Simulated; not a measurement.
# O2Pa2, PBE: a self-consistent calculation at fixed positions

Program: an electronic-structure code (development build), plane waves with its own PAW datasets. The cell is strained, with displaced atoms. It was generated, and needn't be a real material.

## Input

Lengths are in Å, energies in eV and positions fractional. Keys for the starting density, mixing and convergence are left out.

```yaml
crystal:
  lattice:
    - [-2.667165, 5.021576, 2.511454]
    - [2.606668, -0.03619, 2.523336]
    - [2.516772, 2.408738, 0.053706]
  atoms:
    - { symbol: O, position: [0.259542, 0.779213, 0.47708] }
    - { symbol: O, position: [0.757738, 0.302422, 0.489134] }
    - { symbol: Pa, position: [0.017481, 0.96803, 0.00587] }
    - { symbol: Pa, position: [0.504997, 0.486503, 0.02101] }
kpoints:
  mp_grid: { grid: [3, 6, 6], shift: [0.0, 0.0, 0.0] }
magnetization:
  spin_polarized: false
scf:
  occupations: { method: methfessel_paxton, width: 0.0152 }
  lower_state_search: "off"
hamiltonian:
  pseudopotentials: { kind: paw }
  xc: pbe
basis:
  ecutwfc: 420
```

## Result

- Free energy: -28434.8724 eV per cell, -7108.7181 eV per atom (its zero depends on the PAW datasets)
- Energy extrapolated to zero smearing: -28434.8724 eV per cell
- Valence electrons: 38
- k-points at the start of the run: 56
- Spin: not polarised

Electrons near each atom are the smooth valence density's integral over a sphere (radii in Å: O 0.95, Pa 1.40). The spheres may overlap, only waves up to 11 Å⁻¹ are summed, and the values aren't ionic charges.

| Atom | Electrons |
|---|---|
| O 1 | 5.70 |
| O 2 | 5.68 |
| Pa 3 | 9.88 |
| Pa 4 | 9.86 |

Long-wave Fourier components of the smooth valence density, as the integral over the cell of the density times exp(-iG·r), in electrons:

| h k l | d, Å | Re | Im |
|---|---|---|---|
| 1 0 0 | 5.884 | -0.12 | -0.77 |
| 0 1 1 | 3.068 | 0.91 | 0.92 |
| 0 1 0 | 3.027 | -0.71 | 0.71 |
| 1 -1 0 | 2.948 | 0.44 | -3.68 |
| 2 0 0 | 2.942 | 0.37 | -0.33 |
| 1 0 1 | 2.930 | -0.27 | 0.04 |
| 1 1 1 | 2.895 | 0.46 | 1.63 |
| 0 0 1 | 2.813 | -0.07 | -1.60 |
| 1 -1 -1 | 2.574 | 14.6 | -0.14 |
| 1 1 0 | 2.493 | 13.6 | -1.86 |
| 2 0 1 | 2.466 | 13.6 | -1.41 |
| 2 -1 0 | 2.365 | 0.42 | -0.65 |
| 2 1 1 | 2.293 | -0.69 | 0.31 |
| 1 0 -1 | 2.270 | 0.32 | -0.49 |

This state isn't known to be the ground state.
